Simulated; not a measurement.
# Ni4Sr4In4, LDA +U: a self-consistent calculation at fixed positions

Program: an electronic-structure code (development build), plane waves with its own PAW datasets. The cell is a known structure type with other elements put in, then strained and with its atoms displaced. It was generated, and needn't be a real material.

## Input

Lengths are in Å, energies in eV and positions fractional. Keys for the starting density, mixing and convergence are left out.

```yaml
crystal:
  lattice:
    - [4.460471, 0.006798, -0.055623]
    - [-2.224348, 3.816667, 0.038747]
    - [-0.228065, 0.051773, 18.101417]
  atoms:
    - { symbol: Ni, position: [0.33436, 0.667811, 0.165976] }
    - { symbol: Ni, position: [0.707733, 0.359724, 0.658828] }
    - { symbol: Ni, position: [0.336124, 0.651857, 0.341733] }
    - { symbol: Ni, position: [0.634382, 0.355051, 0.835201] }
    - { symbol: Sr, position: [0.963792, 0.950891, 0.99878] }
    - { symbol: Sr, position: [0.042833, 0.051602, 0.50478] }
    - { symbol: In, position: [0.334789, 0.677439, 0.615836] }
    - { symbol: In, position: [0.707141, 0.361023, 0.120769] }
    - { symbol: In, position: [0.309792, 0.639168, 0.889036] }
    - { symbol: In, position: [0.707392, 0.363934, 0.375196] }
    - { symbol: Sr, position: [0.990189, 0.033358, 0.252927] }
    - { symbol: Sr, position: [0.02395, 0.014005, 0.749046] }
kpoints:
  mp_grid: { grid: [5, 5, 1], shift: [0.5, 0.0, 0.0] }
magnetization:
  spin_polarized: false
scf:
  occupations: { method: fermi_dirac }
  lower_state_search: "off"
hamiltonian:
  pseudopotentials: { kind: paw }
  xc: lda
  hubbard:
    projectors: all-electron-ortho-atomic
    sites: [{ species: Ni, l: d, u_eff: 4.86 }]
basis:
  ecutwfc: 420
```

## Result

- Free energy: -58692.4607 eV per cell, -4891.0384 eV per atom (its zero depends on the PAW datasets)
- Energy extrapolated to zero smearing: -58692.3276 eV per cell
- Valence electrons: 164
- k-points at the start of the run: 13
- Spin: not polarised

Electrons near each atom are the smooth valence density's integral over a sphere (radii in Å: Ni 1.38, Sr 1.40, In 1.40). The spheres may overlap, only waves up to 11 Å⁻¹ are summed, and the values aren't ionic charges.

| Atom | Electrons |
|---|---|
| Ni 1 | 17.55 |
| Ni 2 | 17.54 |
| Ni 3 | 17.60 |
| Ni 4 | 17.51 |
| Sr 5 | 8.03 |
| Sr 6 | 8.02 |
| In 7 | 11.56 |
| In 8 | 11.53 |
| In 9 | 11.53 |
| In 10 | 11.56 |
| Sr 11 | 8.12 |
| Sr 12 | 8.10 |

Eigenvalues of the Hubbard occupation matrices (for one spin):

- Ni 1 3d: 0.91 0.91 0.93 0.94 0.94
- Ni 2 3d: 0.91 0.92 0.92 0.94 0.94
- Ni 3 3d: 0.91 0.91 0.92 0.94 0.95
- Ni 4 3d: 0.91 0.92 0.92 0.94 0.94

Long-wave Fourier components of the smooth valence density, as its integral over the cell times exp(-iG·r), in electrons:

| h k l | d, Å | Re | Im |
|---|---|---|---|
| 0 0 1 | 18.097 | -1.06 | -0.78 |
| 0 0 2 | 9.049 | -27.2 | -0.10 |
| 0 0 3 | 6.032 | 1.74 | 3.49 |
| 0 0 4 | 4.524 | -50.1 | -0.39 |
| 1 0 0 | 3.857 | -19.1 | 0.32 |
| 1 -1 0 | 3.846 | -21.4 | 1.36 |
| 0 1 0 | 3.820 | -34.0 | 1.37 |
| 1 0 -1 | 3.787 | 18.3 | 1.27 |
| 1 -1 -1 | 3.781 | -24.6 | -5.63 |
| 1 0 1 | 3.758 | -22.0 | 0.18 |
| 1 -1 1 | 3.743 | 30.4 | 1.00 |
| 0 1 1 | 3.742 | 21.6 | 2.66 |
| 0 1 -1 | 3.733 | -21.8 | 2.97 |
| 0 0 5 | 3.619 | 4.05 | 5.24 |

This state isn't known to be the ground state.
